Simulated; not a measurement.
# NaYbSe2, r2SCAN: a self-consistent calculation at fixed positions

Program: an electronic-structure code (development build), plane waves with its own PAW datasets. The cell is strained, with displaced atoms. It was generated, and needn't be a real material.

## Input

Lengths are in Å, energies in eV and positions fractional. Keys for the starting density, mixing and convergence are left out.

```yaml
crystal:
  lattice:
    - [1.994823, 3.492692, 0.021006]
    - [-2.004892, 3.498506, 0.018302]
    - [0.007973, -2.291662, 6.863575]
  atoms:
    - { symbol: Na, position: [0.908837, 0.105278, 0.962261] }
    - { symbol: Yb, position: [0.582125, 0.444686, 0.489256] }
    - { symbol: Se, position: [0.340518, 0.16718, 0.765552] }
    - { symbol: Se, position: [0.759103, 0.732275, 0.208983] }
kpoints:
  mp_grid: { grid: [5, 5, 3], shift: [0.5, 0.0, 0.5] }
magnetization:
  spin_polarized: false
scf:
  occupations: { method: gaussian, width: 0.0351 }
  lower_state_search: standard
hamiltonian:
  pseudopotentials: { kind: paw }
  xc: r2scan
basis:
  ecutwfc: 500
```

## Result

- Free energy: -26256.0111 eV per cell, -6564.0028 eV per atom (its zero depends on the PAW datasets)
- Energy extrapolated to zero smearing: -26256.0087 eV per cell
- Valence electrons: 65
- k-points at the start of the run: 38
- Spin: not polarised

Electrons near each atom are the smooth valence density's integral over a sphere (radii in Å: Na 1.40, Yb 1.40, Se 1.40). The spheres may overlap, only waves up to 11 Å⁻¹ are summed, and the values aren't ionic charges.

| Atom | Electrons |
|---|---|
| Na 1 | 8.67 |
| Yb 2 | 21.87 |
| Se 3 | 15.15 |
| Se 4 | 15.04 |

Long-wave Fourier components of the smooth valence density, as the integral over the cell of the density times exp(-iG·r), in electrons:

| h k l | d, Å | Re | Im |
|---|---|---|---|
| 0 0 1 | 6.876 | -8.48 | 0.90 |
| 1 1 -1 | 3.440 | -13.5 | 2.14 |
| 0 0 2 | 3.438 | 1.61 | 2.02 |
| 0 1 0 | 3.430 | -6.40 | -8.83 |
| 1 0 0 | 3.423 | -15.1 | 14.3 |
| 1 1 0 | 3.322 | 0.67 | -3.59 |
| 0 1 -1 | 3.290 | -0.11 | -5.71 |
| 1 0 -1 | 3.280 | -0.45 | 1.63 |
| 0 1 1 | 2.888 | 40.3 | 12.0 |
| 1 0 1 | 2.886 | 37.8 | -6.70 |
| 1 1 -2 | 2.878 | 40.9 | -11.4 |
| 1 1 1 | 2.682 | -13.4 | 2.10 |
| 0 1 -2 | 2.653 | -22.6 | -10.6 |
| 1 0 -2 | 2.646 | -7.47 | 10.7 |

This state isn't known to be the ground state.
